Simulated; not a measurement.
# Mo6N10, a composed functional: a self-consistent calculation at fixed positions

Program: an electronic-structure code (development build), plane waves with its own PAW datasets. The cell is strained, with displaced atoms. It was generated, and needn't be a real material.

## Input

Lengths are in Å, energies in eV and positions fractional. Keys for the starting density, mixing and convergence are left out.

```yaml
crystal:
  lattice:
    - [2.787537, -0.034598, -0.002997]
    - [1.436527, -3.59231, 0.059812]
    - [0.015283, 0.253021, -14.661502]
  atoms:
    - { symbol: Mo, position: [0.308698, 0.397721, 0.890019] }
    - { symbol: Mo, position: [0.737024, 0.586256, 0.401873] }
    - { symbol: Mo, position: [0.734185, 0.608918, 0.10138] }
    - { symbol: Mo, position: [0.252221, 0.429528, 0.613424] }
    - { symbol: Mo, position: [0.980984, 0.012495, 0.74601] }
    - { symbol: Mo, position: [0.9966, 0.038867, 0.247323] }
    - { symbol: "N", position: [0.080538, 0.794235, 0.493854] }
    - { symbol: "N", position: [0.929143, 0.208315, 0.98609] }
    - { symbol: "N", position: [0.852888, 0.203224, 0.513824] }
    - { symbol: "N", position: [0.036268, 0.803882, 0.006303] }
    - { symbol: "N", position: [0.565087, 0.909674, 0.853226] }
    - { symbol: "N", position: [0.439744, 0.168556, 0.358714] }
    - { symbol: "N", position: [0.459559, 0.137112, 0.139902] }
    - { symbol: "N", position: [0.571858, 0.859308, 0.644608] }
    - { symbol: "N", position: [0.254544, 0.443749, 0.73991] }
    - { symbol: "N", position: [0.701115, 0.570544, 0.265614] }
kpoints:
  mp_grid: { grid: [7, 5, 2], shift: [0.5, 0.5, 0.0] }
magnetization:
  spin_polarized: false
scf:
  occupations: { method: cold, width: 0.0178 }
  lower_state_search: "off"
hamiltonian:
  pseudopotentials: { kind: paw }
  xc: { exchange: r2scan, correlation: pbe }
basis:
  ecutwfc: 500
```

## Result

- Free energy: -33654.0002 eV per cell, -2103.3750 eV per atom (its zero depends on the PAW datasets)
- Energy extrapolated to zero smearing: -33654.0001 eV per cell
- Valence electrons: 134
- k-points at the start of the run: 36
- Spin: not polarised

Electrons near each atom are the smooth valence density's integral over a sphere (radii in Å: Mo 1.40, N 1.02). The spheres may overlap, only waves up to 11 Å⁻¹ are summed, and the values aren't ionic charges.

| Atom | Electrons |
|---|---|
| Mo 1 | 13.39 |
| Mo 2 | 13.32 |
| Mo 3 | 13.19 |
| Mo 4 | 13.54 |
| Mo 5 | 13.55 |
| Mo 6 | 13.30 |
| N 7 | 5.19 |
| N 8 | 5.09 |
| N 9 | 5.10 |
| N 10 | 5.11 |
| N 11 | 5.20 |
| N 12 | 5.05 |
| N 13 | 5.10 |
| N 14 | 5.18 |
| N 15 | 5.37 |
| N 16 | 5.19 |

Long-wave Fourier components of the smooth valence density, as its integral over the cell times exp(-iG·r), in electrons:

| h k l | d, Å | Re | Im |
|---|---|---|---|
| 0 0 1 | 14.655 | -0.91 | 2.27 |
| 0 0 2 | 7.327 | -7.88 | -0.99 |
| 0 0 3 | 4.885 | 2.30 | -1.61 |
| 0 0 4 | 3.664 | -5.61 | 2.07 |
| 0 1 0 | 3.573 | -5.00 | -2.84 |
| 0 1 -1 | 3.499 | -2.87 | -1.01 |
| 0 1 1 | 3.444 | 8.18 | -0.90 |
| 0 1 -2 | 3.256 | -17.5 | 4.34 |
| 0 1 2 | 3.169 | -11.0 | 3.29 |
| 0 1 -3 | 2.932 | -14.7 | -0.56 |
| 0 0 5 | 2.931 | -3.17 | -4.06 |
| 0 1 3 | 2.837 | 8.38 | 1.30 |
| 1 1 0 | 2.618 | -1.77 | 2.88 |
| 0 1 -4 | 2.603 | 21.2 | -0.45 |

This state isn't known to be the ground state.
